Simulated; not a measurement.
# BiKS2, a composed functional: a self-consistent calculation at fixed positions

Program: an electronic-structure code (development build), plane waves with its own PAW datasets. The cell is disordered. It was generated, and needn't be a real material.

## Input

Lengths are in Å, energies in eV and positions fractional. Keys for the starting density, mixing and convergence are left out.

```yaml
crystal:
  lattice:
    - [4.509111, 0.680265, -0.826799]
    - [-0.091115, 5.206268, 0.383139]
    - [0.774087, -0.173904, 5.134446]
  atoms:
    - { symbol: Bi, position: [0.176436, 0.208743, 0.295765] }
    - { symbol: K, position: [0.631199, 0.658345, 0.537295] }
    - { symbol: S, position: [0.734833, 0.135163, 0.905674] }
    - { symbol: S, position: [0.084451, 0.725307, 0.062909] }
kpoints:
  mp_grid: { grid: [4, 4, 4], shift: [0.0, 0.5, 0.0] }
magnetization:
  spin_polarized: false
scf:
  occupations: { method: fermi_dirac }
  lower_state_search: "off"
hamiltonian:
  pseudopotentials: { kind: paw }
  xc: { exchange: { rpw86: 0.17, slater: 0.83 }, correlation: pbe }
basis:
  ecutwfc: 420
```

## Result

- Free energy: -15288.2877 eV per cell, -3822.0719 eV per atom (its zero depends on the PAW datasets)
- Energy extrapolated to zero smearing: -15288.2426 eV per cell
- Valence electrons: 36
- k-points at the start of the run: 32
- Spin: not polarised

Electrons near each atom are the smooth valence density's integral over a sphere (radii in Å: Bi 1.40, K 1.40, S 1.32). The spheres may overlap, only waves up to 11 Å⁻¹ are summed, and the values aren't ionic charges.

| Atom | Electrons |
|---|---|
| Bi 1 | 12.60 |
| K 2 | 7.83 |
| S 3 | 4.97 |
| S 4 | 5.02 |

Long-wave Fourier components of the smooth valence density, as the integral over the cell of the density times exp(-iG·r), in electrons:

| h k l | d, Å | Re | Im |
|---|---|---|---|
| 0 0 1 | 5.188 | -2.05 | -8.73 |
| 0 1 0 | 5.181 | 1.43 | -4.22 |
| 1 0 0 | 4.599 | 3.57 | -2.80 |
| 0 1 1 | 3.744 | -3.37 | -2.78 |
| 1 1 0 | 3.660 | -4.90 | -6.26 |
| 0 1 -1 | 3.593 | 10.6 | 0.36 |
| 1 0 -1 | 3.513 | 16.0 | 5.39 |
| 1 0 1 | 3.374 | -6.12 | -6.44 |
| 1 -1 0 | 3.255 | 9.35 | 2.05 |
| 1 1 -1 | 2.996 | 8.97 | 3.93 |
| 1 1 1 | 2.986 | 1.23 | 15.8 |
| 1 -1 -1 | 2.827 | -9.27 | 4.55 |
| 1 -1 1 | 2.692 | -9.03 | -7.46 |
| 0 0 2 | 2.594 | 0.23 | 2.06 |

This state isn't known to be the ground state.
